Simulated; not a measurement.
# Pt8Y8, r2SCAN: a self-consistent calculation at fixed positions

Program: an electronic-structure code (development build), plane waves with its own PAW datasets. The cell is a known structure type with other elements put in, at an estimated volume. It was generated, and needn't be a real material.

## Input

Lengths are in Å, energies in eV and positions fractional. Keys for the starting density, mixing and convergence are left out.

```yaml
crystal:
  lattice:
    - [5.837261, 0.0, 0.0]
    - [0.0, 11.019111, 0.0]
    - [-0.998786, 0.0, 5.78236]
  atoms:
    - { symbol: Pt, position: [0.869, 0.42, 0.422] }
    - { symbol: Pt, position: [0.131, 0.92, 0.578] }
    - { symbol: "Y", position: [0.877, 0.688, 0.369] }
    - { symbol: "Y", position: [0.123, 0.188, 0.631] }
    - { symbol: Pt, position: [0.65, 0.25, 0.659] }
    - { symbol: Pt, position: [0.35, 0.75, 0.341] }
    - { symbol: Pt, position: [0.388, 0.441, 0.856] }
    - { symbol: Pt, position: [0.612, 0.941, 0.144] }
    - { symbol: Pt, position: [0.07, 0.248, 0.091] }
    - { symbol: Pt, position: [0.93, 0.748, 0.909] }
    - { symbol: "Y", position: [0.398, 0.722, 0.858] }
    - { symbol: "Y", position: [0.602, 0.222, 0.142] }
    - { symbol: "Y", position: [0.101, 0.0, 0.053] }
    - { symbol: "Y", position: [0.899, 0.5, 0.947] }
    - { symbol: "Y", position: [0.627, 0.979, 0.622] }
    - { symbol: "Y", position: [0.373, 0.479, 0.378] }
kpoints:
  mp_grid: { grid: [3, 2, 3], shift: [0.0, 0.5, 0.0] }
magnetization:
  spin_polarized: false
scf:
  occupations: { method: fermi_dirac }
  lower_state_search: "off"
hamiltonian:
  pseudopotentials: { kind: paw }
  xc: r2scan
basis:
  ecutwfc: 500
```

## Result

- Free energy: -131191.5348 eV per cell, -8199.4709 eV per atom (its zero depends on the PAW datasets)
- Energy extrapolated to zero smearing: -131191.3157 eV per cell
- Valence electrons: 232
- k-points at the start of the run: 5
- Spin: not polarised

Electrons near each atom are the smooth valence density's integral over a sphere (radii in Å: Pt 1.40, Y 1.40). The spheres may overlap, only waves up to 11 Å⁻¹ are summed, and the values aren't ionic charges.

| Atom | Electrons |
|---|---|
| Pt 1 | 17.05 |
| Pt 2 | 17.05 |
| Y 3 | 8.84 |
| Y 4 | 8.84 |
| Pt 5 | 17.03 |
| Pt 6 | 17.03 |
| Pt 7 | 16.99 |
| Pt 8 | 16.99 |
| Pt 9 | 17.07 |
| Pt 10 | 17.07 |
| Y 11 | 8.85 |
| Y 12 | 8.85 |
| Y 13 | 8.87 |
| Y 14 | 8.87 |
| Y 15 | 8.82 |
| Y 16 | 8.82 |

Long-wave Fourier components of the smooth valence density, as its integral over the cell times exp(-iG·r), in electrons:

| h k l | d, Å | Re | Im |
|---|---|---|---|
| 0 0 1 | 5.782 | 4.13 | 0.00 |
| 1 0 0 | 5.752 | 7.69 | 0.00 |
| 0 2 0 | 5.510 | -17.0 | 32.7 |
| 0 1 1 | 5.120 | 7.88 | -1.70 |
| 0 1 -1 | 5.120 | -7.88 | 1.70 |
| 1 1 0 | 5.099 | 12.7 | -2.05 |
| 1 -1 0 | 5.099 | -12.7 | -2.05 |
| 1 0 -1 | 4.477 | 1.63 | 0.00 |
| 1 1 -1 | 4.147 | -1.22 | -2.76 |
| 1 -1 -1 | 4.147 | 1.22 | -2.76 |
| 0 2 1 | 3.989 | -6.55 | -8.42 |
| 0 2 -1 | 3.989 | -6.55 | -8.42 |
| 1 2 0 | 3.979 | -8.76 | -4.64 |
| 1 -2 0 | 3.979 | -8.76 | 4.64 |

This state isn't known to be the ground state.
